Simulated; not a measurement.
# Ce4H2, r2SCAN: a self-consistent calculation at fixed positions

Program: an electronic-structure code (development build), plane waves with its own PAW datasets. The cell is a known structure type with other elements put in, at an estimated volume. It was generated, and needn't be a real material.

## Input

Lengths are in Å, energies in eV and positions fractional. Keys for the starting density, mixing and convergence are left out.

```yaml
crystal:
  lattice:
    - [0.0, 4.142824, 4.142824]
    - [4.142824, 0.0, 4.142824]
    - [4.142824, 4.142824, 0.0]
  atoms:
    - { symbol: Ce, position: [0.625, 0.625, 0.625] }
    - { symbol: Ce, position: [0.125, 0.625, 0.625] }
    - { symbol: Ce, position: [0.625, 0.625, 0.125] }
    - { symbol: Ce, position: [0.625, 0.125, 0.625] }
    - { symbol: H, position: [0.0, 0.0, 0.0] }
    - { symbol: H, position: [0.25, 0.25, 0.25] }
kpoints:
  mp_grid: { grid: [4, 4, 4], shift: [0.0, 0.0, 0.0] }
magnetization:
  spin_polarized: false
scf:
  occupations: { method: fermi_dirac, width: 0.0245 }
  lower_state_search: standard
hamiltonian:
  pseudopotentials: { kind: paw }
  xc: r2scan
basis:
  ecutwfc: 500
```

## Result

- Free energy: -26385.0797 eV per cell, -4397.5133 eV per atom (its zero depends on the PAW datasets)
- Energy extrapolated to zero smearing: -26385.0677 eV per cell
- Valence electrons: 50
- k-points at the start of the run: 8
- Spin: not polarised

Electrons near each atom are the smooth valence density's integral over a sphere (radii in Å: Ce 1.40, H 0.66). The spheres may overlap, only waves up to 11 Å⁻¹ are summed, and the values aren't ionic charges.

| Atom | Electrons |
|---|---|
| Ce 1 | 9.86 |
| Ce 2 | 9.86 |
| Ce 3 | 9.86 |
| Ce 4 | 9.86 |
| H 5 | 0.51 |
| H 6 | 0.51 |

Long-wave Fourier components of the smooth valence density, as its integral over the cell times exp(-iG·r), in electrons:

| h k l | d, Å | Re | Im |
|---|---|---|---|
| 0 0 1 | 4.784 | -10.6 | 10.6 |
| 0 1 0 | 4.784 | -10.6 | 10.6 |
| 1 0 0 | 4.784 | -10.6 | 10.6 |
| 1 1 1 | 4.784 | -10.6 | -10.6 |
| 0 1 -1 | 2.929 | 2.04 | 0.00 |
| 1 0 -1 | 2.929 | 2.04 | 0.00 |
| 1 1 2 | 2.929 | 2.04 | 0.00 |
| 1 2 1 | 2.929 | 2.04 | 0.00 |
| 1 -1 0 | 2.929 | 2.04 | 0.00 |
| 2 1 1 | 2.929 | 2.04 | 0.00 |
| 0 1 2 | 2.498 | 4.82 | 4.82 |
| 0 2 1 | 2.498 | 4.82 | 4.82 |
| 1 0 2 | 2.498 | 4.82 | 4.82 |
| 1 1 -1 | 2.498 | 4.82 | -4.82 |

This state isn't known to be the ground state.
